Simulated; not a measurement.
# Bi4Th2, a composed functional: a self-consistent calculation at fixed positions

Program: an electronic-structure code (development build), plane waves with its own PAW datasets. The cell is disordered. It was generated, and needn't be a real material.

## Input

Lengths are in Å, energies in eV and positions fractional. Keys for the starting density, mixing and convergence are left out.

```yaml
crystal:
  lattice:
    - [5.935699, 0.299753, 0.151993]
    - [-1.49063, 5.266853, 0.567575]
    - [0.814792, -0.561529, 5.989571]
  atoms:
    - { symbol: Bi, position: [0.414363, 0.466002, 0.275899] }
    - { symbol: Bi, position: [0.015748, 0.463105, 0.716514] }
    - { symbol: Bi, position: [0.621958, 0.031026, 0.164698] }
    - { symbol: Bi, position: [0.929851, 0.500724, 0.257948] }
    - { symbol: Th, position: [0.664851, 0.827422, 0.649745] }
    - { symbol: Th, position: [0.153428, 0.006399, 0.954878] }
kpoints:
  mp_grid: { grid: [3, 4, 3], shift: [0.0, 0.0, 0.5] }
magnetization:
  spin_polarized: false
scf:
  occupations: { method: cold, width: 0.0811 }
  lower_state_search: "off"
hamiltonian:
  pseudopotentials: { kind: paw }
  xc: { exchange: { pbe: 0.36, rpbe: 0.64 }, correlation: lda }
basis:
  ecutwfc: 420
```

## Result

- Free energy: -76719.6433 eV per cell, -12786.6072 eV per atom (its zero depends on the PAW datasets)
- Energy extrapolated to zero smearing: -76719.6429 eV per cell
- Valence electrons: 84
- k-points at the start of the run: 19
- Spin: not polarised

Electrons near each atom are the smooth valence density's integral over a sphere (radii in Å: Bi 1.40, Th 1.40). The spheres may overlap, only waves up to 11 Å⁻¹ are summed, and the values aren't ionic charges.

| Atom | Electrons |
|---|---|
| Bi 1 | 13.04 |
| Bi 2 | 13.05 |
| Bi 3 | 13.15 |
| Bi 4 | 13.12 |
| Th 5 | 8.59 |
| Th 6 | 8.62 |

Long-wave Fourier components of the smooth valence density, as the integral over the cell of the density times exp(-iG·r), in electrons:

| h k l | d, Å | Re | Im |
|---|---|---|---|
| 0 0 1 | 5.997 | 4.42 | -13.8 |
| 1 0 0 | 5.732 | 4.51 | 6.60 |
| 0 1 0 | 5.369 | -11.7 | -0.64 |
| 1 0 1 | 4.503 | 4.13 | 11.1 |
| 1 -1 0 | 4.431 | -11.4 | 8.58 |
| 0 1 1 | 4.022 | 7.80 | 2.10 |
| 0 1 -1 | 3.978 | 19.2 | -9.17 |
| 1 0 -1 | 3.859 | -3.30 | -17.1 |
| 1 -1 1 | 3.766 | -4.12 | -4.36 |
| 1 1 0 | 3.550 | -18.7 | 4.33 |
| 1 -1 -1 | 3.391 | 0.13 | -5.05 |
| 1 1 1 | 3.202 | 13.8 | -5.47 |
| 0 0 2 | 2.999 | -24.3 | -8.37 |
| 1 1 -1 | 2.926 | -6.63 | 4.62 |

This state isn't known to be the ground state.
